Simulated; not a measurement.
# NdB5, a composed functional: a self-consistent calculation at fixed positions

Program: an electronic-structure code (development build), plane waves with its own PAW datasets. The cell is a crystal's, with a point defect. It was generated, and needn't be a real material.

## Input

Lengths are in Å, energies in eV and positions fractional. Keys for the starting density, mixing and convergence are left out.

```yaml
crystal:
  lattice:
    - [4.09788, -0.006884, 0.006585]
    - [-0.006884, 4.102378, -0.013836]
    - [0.006585, -0.013836, 4.068094]
  atoms:
    - { symbol: Nd, position: [0.026687, 0.009015, 0.003533] }
    - { symbol: B, position: [0.490555, 0.227187, 0.506347] }
    - { symbol: B, position: [0.816681, 0.548809, 0.508025] }
    - { symbol: B, position: [0.499711, 0.790184, 0.498284] }
    - { symbol: B, position: [0.483372, 0.517245, 0.187064] }
    - { symbol: B, position: [0.467141, 0.507176, 0.793254] }
kpoints:
  mp_grid: { grid: [5, 5, 5], shift: [0.5, 0.5, 0.5] }
magnetization:
  spin_polarized: false
scf:
  occupations: { method: fermi_dirac }
  lower_state_search: "off"
hamiltonian:
  pseudopotentials: { kind: paw }
  xc:
    exchange: { pbe: { weight: 1.0, kappa: 1.232, mu: 0.1852 } }
    correlation: pbe
basis:
  ecutwfc: 420
```

## Result

- Free energy: -8073.4823 eV per cell, -1345.5804 eV per atom (its zero depends on the PAW datasets)
- Energy extrapolated to zero smearing: -8073.2288 eV per cell
- Valence electrons: 29
- k-points at the start of the run: 63
- Spin: not polarised

Electrons near each atom are the smooth valence density's integral over a sphere (radii in Å: Nd 1.40, B 1.15). The spheres may overlap, only waves up to 11 Å⁻¹ are summed, and the values aren't ionic charges.

| Atom | Electrons |
|---|---|
| Nd 1 | 11.46 |
| B 2 | 3.26 |
| B 3 | 3.00 |
| B 4 | 3.47 |
| B 5 | 3.38 |
| B 6 | 3.54 |

Long-wave Fourier components of the smooth valence density, as its integral over the cell times exp(-iG·r), in electrons:

| h k l | d, Å | Re | Im |
|---|---|---|---|
| 0 1 0 | 4.102 | 3.82 | 0.37 |
| 1 0 0 | 4.098 | 1.62 | -0.51 |
| 0 0 1 | 4.068 | 4.27 | 0.05 |
| 1 -1 0 | 2.904 | 8.28 | -1.39 |
| 0 1 -1 | 2.898 | 5.80 | -0.39 |
| 1 1 0 | 2.894 | 7.27 | -2.13 |
| 1 0 1 | 2.892 | 7.42 | -2.48 |
| 1 0 -1 | 2.882 | 7.26 | -2.06 |
| 0 1 1 | 2.879 | 6.01 | -0.93 |
| 1 -1 1 | 2.372 | 5.52 | 0.38 |
| 1 1 -1 | 2.361 | 6.14 | -0.28 |
| 1 -1 -1 | 2.356 | 5.33 | 0.43 |
| 1 1 1 | 2.356 | 5.73 | -0.46 |
| 0 2 0 | 2.051 | 3.63 | -0.70 |

This state isn't known to be the ground state.
